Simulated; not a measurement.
# Eu2Se2Mg3NF3, PBE: a self-consistent calculation at fixed positions

Program: an electronic-structure code (development build), plane waves with its own PAW datasets. The cell is a stack of two films. It was generated, and needn't be a real material.

## Input

Lengths are in Å, energies in eV and positions fractional. Keys for the starting density, mixing and convergence are left out.

```yaml
crystal:
  lattice:
    - [4.187567, -0.000865, -0.034029]
    - [0.000865, -4.245058, 0.010656]
    - [-0.08812, -0.027595, 10.819827]
  atoms:
    - { symbol: Eu, position: [0.529708, 0.138979, 0.142911], spin: 7.0 }
    - { symbol: Eu, position: [0.007258, 0.655993, 0.429322], spin: 7.0 }
    - { symbol: Se, position: [0.042362, 0.63636, 0.14236], spin: 0.0 }
    - { symbol: Se, position: [0.529991, 0.130645, 0.437074], spin: 0.0 }
    - { symbol: Mg, position: [0.751548, 0.770682, 0.879763], spin: 0.0 }
    - { symbol: Mg, position: [0.244009, 0.307303, 0.886117], spin: 0.0 }
    - { symbol: Mg, position: [0.744147, 0.278837, 0.707437], spin: 0.0 }
    - { symbol: "N", position: [0.747906, 0.252022, 0.885083], spin: 0.0 }
    - { symbol: F, position: [0.220065, 0.282883, 0.701907], spin: 0.0 }
    - { symbol: F, position: [0.752015, 0.77351, 0.699278], spin: 0.0 }
    - { symbol: F, position: [0.250108, 0.760462, 0.889794], spin: 0.0 }
kpoints:
  mp_grid: { grid: [4, 4, 2], shift: [0.5, 0.0, 0.0] }
magnetization:
  spin_polarized: true
scf:
  occupations: { method: fermi_dirac }
hamiltonian:
  pseudopotentials: { kind: paw }
  xc: pbe
basis:
  ecutwfc: 420
```

## Result

- Free energy: -37066.6645 eV per cell, -3369.6968 eV per atom (its zero depends on the PAW datasets)
- Energy extrapolated to zero smearing: -37066.6251 eV per cell
- Valence electrons: 122
- k-points at the start of the run: 16
- Spin: collinear
- Total spin moment of the cell: about 14.0 μB

Electrons near each atom are the smooth valence density's integral over a sphere (radii in Å: Eu 1.40, Se 1.40, Mg 1.40, N 1.02, F 0.96). The spheres may overlap, only waves up to 11 Å⁻¹ are summed, and the values aren't ionic charges. The spin moments are the program's own, from other spheres that don't overlap.

| Atom | Electrons | Spin moment, μB |
|---|---|---|
| Eu 1 | 14.83 | 6.76 |
| Eu 2 | 14.82 | 6.75 |
| Se 3 | 15.15 | -0.06 |
| Se 4 | 15.15 | -0.06 |
| Mg 5 | 9.66 | 0.00 |
| Mg 6 | 9.72 | 0.00 |
| Mg 7 | 9.59 | 0.00 |
| N 8 | 4.96 | -0.01 |
| F 9 | 6.75 | 0.00 |
| F 10 | 6.75 | 0.00 |
| F 11 | 6.77 | 0.00 |

Long-wave Fourier components of the smooth valence density, as its integral over the cell times exp(-iG·r), in electrons:

| h k l | d, Å | Re | Im |
|---|---|---|---|
| 0 0 1 | 10.819 | 7.41 | 5.37 |
| 0 0 2 | 5.409 | -2.13 | 9.84 |
| 0 1 0 | 4.245 | -1.83 | -4.56 |
| 1 0 0 | 4.187 | 1.22 | 7.08 |
| 0 1 1 | 3.958 | 3.73 | 0.94 |
| 0 1 -1 | 3.945 | -10.1 | 6.05 |
| 1 0 -1 | 3.926 | 8.26 | -6.57 |
| 1 0 1 | 3.884 | -5.70 | -5.88 |
| 0 0 3 | 3.606 | -27.6 | -24.2 |
| 0 1 2 | 3.348 | -2.55 | 7.16 |
| 1 0 -2 | 3.337 | -5.49 | -5.00 |
| 0 1 -2 | 3.331 | 8.94 | 4.39 |
| 1 0 2 | 3.285 | 1.09 | -6.92 |
| 1 1 0 | 2.982 | -28.8 | 38.6 |

This state isn't known to be the ground state.
